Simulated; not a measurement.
# Bi, PBE: a self-consistent calculation at fixed positions

Program: an electronic-structure code (development build), plane waves with its own PAW datasets. The system is an isolated atom, molecule or cluster in a periodic box.

## Input

Lengths are in Å, energies in eV and positions fractional. Keys for the starting density, mixing and convergence are left out.

```yaml
crystal:
  lattice:
    - [10.378307, 0.0, 0.0]
    - [0.0, 10.378307, 0.0]
    - [0.0, 0.0, 10.378307]
  atoms:
    - { symbol: Bi, position: [0.5, 0.5, 0.5], spin: 3.0 }
kpoints:
  mp_grid: { grid: [1, 1, 1], shift: [0.0, 0.0, 0.0] }
magnetization:
  spin_polarized: true
scf:
  occupations: { method: gaussian, width: 0.0926 }
hamiltonian:
  pseudopotentials: { kind: paw }
  xc: pbe
basis:
  ecutwfc: 420
```

## Result

- Free energy: -12394.0194 eV per cell, -12394.0194 eV per atom (its zero depends on the PAW datasets)
- Energy extrapolated to zero smearing: -12394.0194 eV per cell
- Valence electrons: 15
- k-points at the start of the run: 1
- Spin: collinear
- Total spin moment of the cell: about 3.0 μB

Electrons near each atom are the smooth valence density's integral over a sphere (radii in Å: Bi 1.40). The spheres may overlap, only waves up to 11 Å⁻¹ are summed, and the values aren't ionic charges. The spin moments are the program's own, from other spheres that don't overlap.

| Atom | Electrons | Spin moment, μB |
|---|---|---|
| Bi 1 | 12.67 | 3.00 |

Long-wave Fourier components of the smooth valence density, as its integral over the cell times exp(-iG·r), in electrons:

| h k l | d, Å | Re | Im |
|---|---|---|---|
| 0 0 1 | 10.378 | -14.0 | 0.00 |
| 0 1 0 | 10.378 | -14.0 | 0.00 |
| 1 0 0 | 10.378 | -14.0 | 0.00 |
| 0 1 1 | 7.339 | 13.2 | 0.00 |
| 0 1 -1 | 7.339 | 13.2 | 0.00 |
| 1 0 1 | 7.339 | 13.2 | 0.00 |
| 1 0 -1 | 7.339 | 13.2 | 0.00 |
| 1 1 0 | 7.339 | 13.2 | 0.00 |
| 1 -1 0 | 7.339 | 13.2 | 0.00 |
| 1 1 1 | 5.992 | -12.4 | 0.00 |
| 1 1 -1 | 5.992 | -12.4 | 0.00 |
| 1 -1 1 | 5.992 | -12.4 | 0.00 |
| 1 -1 -1 | 5.992 | -12.4 | 0.00 |
| 0 0 2 | 5.189 | 11.7 | 0.00 |

This state isn't known to be the ground state.
